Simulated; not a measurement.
# Re4Cl8, PBE: a self-consistent calculation at fixed positions

Program: an electronic-structure code (development build), plane waves with its own PAW datasets. The cell is a known structure type with other elements put in, then strained and with its atoms displaced. It was generated, and needn't be a real material.

## Input

Lengths are in Å, energies in eV and positions fractional. Keys for the starting density, mixing and convergence are left out.

```yaml
crystal:
  lattice:
    - [-0.168855, 5.015737, 4.91403]
    - [4.888355, -0.021063, 4.766238]
    - [4.821796, 4.801386, 0.045496]
  atoms:
    - { symbol: Re, position: [0.382448, 0.418402, 0.394186] }
    - { symbol: Re, position: [0.778916, 0.413229, 0.392424] }
    - { symbol: Re, position: [0.412587, 0.427733, 0.7617] }
    - { symbol: Re, position: [0.405794, 0.765262, 0.419409] }
    - { symbol: Cl, position: [0.140047, 0.131683, 0.110105] }
    - { symbol: Cl, position: [0.598746, 0.133927, 0.151095] }
    - { symbol: Cl, position: [0.118892, 0.127025, 0.644554] }
    - { symbol: Cl, position: [0.156456, 0.641974, 0.110115] }
    - { symbol: Cl, position: [0.652472, 0.645464, 0.637355] }
    - { symbol: Cl, position: [0.125716, 0.641074, 0.611922] }
    - { symbol: Cl, position: [0.618996, 0.626347, 0.114188] }
    - { symbol: Cl, position: [0.630533, 0.102436, 0.628195] }
kpoints:
  mp_grid: { grid: [3, 3, 3], shift: [0.0, 0.0, 0.0] }
magnetization:
  spin_polarized: false
scf:
  occupations: { method: fermi_dirac, width: 0.0797 }
  lower_state_search: "off"
hamiltonian:
  pseudopotentials: { kind: paw }
  xc: pbe
basis:
  ecutwfc: 420
```

## Result

- Free energy: -52101.4460 eV per cell, -4341.7872 eV per atom (its zero depends on the PAW datasets)
- Energy extrapolated to zero smearing: -52101.3383 eV per cell
- Valence electrons: 116
- k-points at the start of the run: 14
- Spin: not polarised

Electrons near each atom are the smooth valence density's integral over a sphere (radii in Å: Re 1.40, Cl 1.28). The spheres may overlap, only waves up to 11 Å⁻¹ are summed, and the values aren't ionic charges.

| Atom | Electrons |
|---|---|
| Re 1 | 14.10 |
| Re 2 | 13.99 |
| Re 3 | 14.20 |
| Re 4 | 14.50 |
| Cl 5 | 6.16 |
| Cl 6 | 6.21 |
| Cl 7 | 6.17 |
| Cl 8 | 6.20 |
| Cl 9 | 6.44 |
| Cl 10 | 6.96 |
| Cl 11 | 6.82 |
| Cl 12 | 6.51 |

Long-wave Fourier components of the smooth valence density, as its integral over the cell times exp(-iG·r), in electrons:

| h k l | d, Å | Re | Im |
|---|---|---|---|
| 1 0 0 | 5.851 | -29.0 | -10.8 |
| 0 1 0 | 5.618 | -29.6 | -4.22 |
| 1 1 1 | 5.592 | -23.6 | 4.98 |
| 0 0 1 | 5.521 | -28.2 | -8.03 |
| 0 1 1 | 4.934 | 15.5 | 0.29 |
| 1 0 1 | 4.912 | 15.7 | 1.29 |
| 1 1 0 | 4.814 | 18.8 | -0.44 |
| 1 -1 0 | 3.566 | 6.87 | 3.22 |
| 2 1 1 | 3.507 | 4.95 | -2.08 |
| 1 0 -1 | 3.480 | 6.53 | -0.93 |
| 1 2 1 | 3.413 | 6.64 | -1.26 |
| 1 1 2 | 3.402 | 5.12 | -0.35 |
| 0 1 -1 | 3.373 | 8.75 | -3.35 |
| 2 0 1 | 3.036 | 6.92 | -9.33 |

This state isn't known to be the ground state.
